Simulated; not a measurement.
# WC, ωPBEh: a self-consistent calculation at fixed positions

Program: an electronic-structure code (development build), plane waves with its own PAW datasets. The cell matches entry 2102247 of the Crystallography Open Database, at 1.015 times its volume per atom.

## Input

Lengths are in Å, energies in eV and positions fractional. Keys for the starting density, mixing and convergence are left out.

```yaml
crystal:
  lattice:
    - [2.91380709, 0.0, 0.0]
    - [-1.45690354, 2.5234303, 0.0]
    - [0.0, 0.0, 2.84416514]
  atoms:
    - { symbol: W, position: [0.0, 0.0, 0.0], spin: 1.0 }
    - { symbol: C, position: [0.66667, 0.33333, 0.5] }
kpoints:
  mp_grid: { grid: [4, 4, 4], shift: [0, 0, 0] }
magnetization:
  spin_polarized: true
scf:
  occupations: { method: gaussian, width: 0.0616 }
hamiltonian:
  pseudopotentials: { kind: paw }
  xc: wpbeh
basis:
  ecutwfc: 420
```

## Result

The hybrid ran on the mesh above. Its free energy and density were then corrected to a 7×7×6 mesh, by adding the change that a PBE run showed between the two meshes.

- Free energy: -10627.1314 eV per cell, -5313.5657 eV per atom (its zero depends on the PAW datasets)
- Valence electrons: 18
- Spin: collinear
- Total spin moment of the cell: about 0.0 μB

Electrons near each atom are the smooth valence density's integral over a sphere (radii in Å: W 1.40, C 1.06). The spheres may overlap, only waves up to 11 Å⁻¹ are summed, and the values aren't ionic charges. The spin moments are the program's own, from other spheres that don't overlap.

| Atom | Electrons | Spin moment, μB |
|---|---|---|
| W 1 | 12.92 | 0.02 |
| C 2 | 4.10 | 0.00 |

Long-wave Fourier components of the smooth valence density, as its integral over the cell times exp(-iG·r), in electrons:

| h k l | d, Å | Re | Im |
|---|---|---|---|
| 0 0 1 | 2.844 | 4.58 | 0.00 |
| 1 0 0 | 2.523 | 4.82 | 1.62 |
| 0 1 0 | 2.523 | 4.82 | -1.62 |
| 1 -1 0 | 2.523 | 4.82 | -1.62 |
| 1 0 1 | 1.888 | 3.90 | -0.92 |
| 1 0 -1 | 1.888 | 3.90 | -0.92 |
| 0 1 1 | 1.888 | 3.90 | 0.92 |
| 0 1 -1 | 1.888 | 3.90 | 0.92 |
| 1 -1 1 | 1.888 | 3.90 | 0.92 |
| 1 -1 -1 | 1.888 | 3.90 | 0.92 |
| 2 -1 0 | 1.457 | 2.05 | 0.00 |
| 1 1 0 | 1.457 | 2.05 | 0.00 |
| 1 -2 0 | 1.457 | 2.05 | 0.00 |
| 0 0 2 | 1.422 | 1.86 | 0.00 |

This state isn't known to be the ground state.
